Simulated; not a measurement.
# BiCm, r2SCAN +U with spin-orbit coupling: a self-consistent calculation at fixed positions

Program: an electronic-structure code (development build), plane waves with its own PAW datasets. The cell matches entry 1527406 of the Crystallography Open Database, at 1.001 times its volume per atom.

## Input

Lengths are in Å, energies in eV and positions fractional. Keys for the starting density, mixing and convergence are left out.

```yaml
crystal:
  lattice:
    - [0.0, 3.164769, 3.164769]
    - [3.164769, 0.0, 3.164769]
    - [3.164769, 3.164769, 0.0]
  atoms:
    - { symbol: Bi, position: [0.0, 0.0, 0.0] }
    - { symbol: Cm, position: [0.5, 0.5, 0.5] }
kpoints:
  mp_grid: { grid: [5, 5, 5], shift: [0.0, 0.0, 0.0] }
magnetization:
  noncollinear: true
  spin_orbit: true
scf:
  occupations: { method: fermi_dirac, width: 0.0117 }
hamiltonian:
  pseudopotentials: { kind: paw_fr }
  xc: r2scan
  hubbard:
    projectors: all-electron-ortho-atomic
    sites: [{ species: Cm, l: f, u_eff: 7.35 }]
basis:
  ecutwfc: 500
```

## Result

- Free energy: -28547.6148 eV per cell, -14273.8074 eV per atom (its zero depends on the PAW datasets)
- Energy extrapolated to zero smearing: -28547.6141 eV per cell
- Valence electrons: 33
- k-points at the start of the run: 63 (the crystal's symmetry wasn't imposed)
- Spin: spinor wavefunctions, with every site's spin moment under 0.01 μB

Electrons near each atom are the smooth valence density's integral over a sphere (radii in Å: Bi 1.40, Cm 1.40). The spheres may overlap, only waves up to 11 Å⁻¹ are summed, and the values aren't ionic charges.

| Atom | Electrons |
|---|---|
| Bi 1 | 13.12 |
| Cm 2 | 15.58 |

Eigenvalues of the Hubbard occupation matrices (spin and orbital together):

- Cm 2 5f: 0.00 0.00 0.00 0.00 0.00 0.00 0.95 0.95 0.97 0.97 0.98 0.98 0.99 0.99

Long-wave Fourier components of the smooth valence density, as its integral over the cell times exp(-iG·r), in electrons:

| h k l | d, Å | Re | Im |
|---|---|---|---|
| 0 0 1 | 3.654 | -1.94 | 0.00 |
| 0 1 0 | 3.654 | -1.94 | 0.00 |
| 1 0 0 | 3.654 | -1.94 | 0.00 |
| 1 1 1 | 3.654 | -1.97 | 0.00 |
| 0 1 1 | 3.165 | 18.7 | 0.00 |
| 1 0 1 | 3.165 | 18.7 | 0.00 |
| 1 1 0 | 3.165 | 18.7 | 0.00 |
| 0 1 -1 | 2.238 | 12.1 | 0.00 |
| 1 0 -1 | 2.238 | 12.1 | 0.00 |
| 1 1 2 | 2.238 | 12.1 | 0.00 |
| 1 -1 0 | 2.238 | 12.1 | 0.00 |
| 1 2 1 | 2.238 | 12.1 | 0.00 |
| 2 1 1 | 2.238 | 12.1 | 0.00 |
| 1 1 -1 | 1.908 | -1.31 | 0.00 |

A later search on this cell and these settings reached a state 2922 meV per atom lower, so the state above isn't the ground state. An open f shell has many self-consistent states, and a run often ends in a higher one.
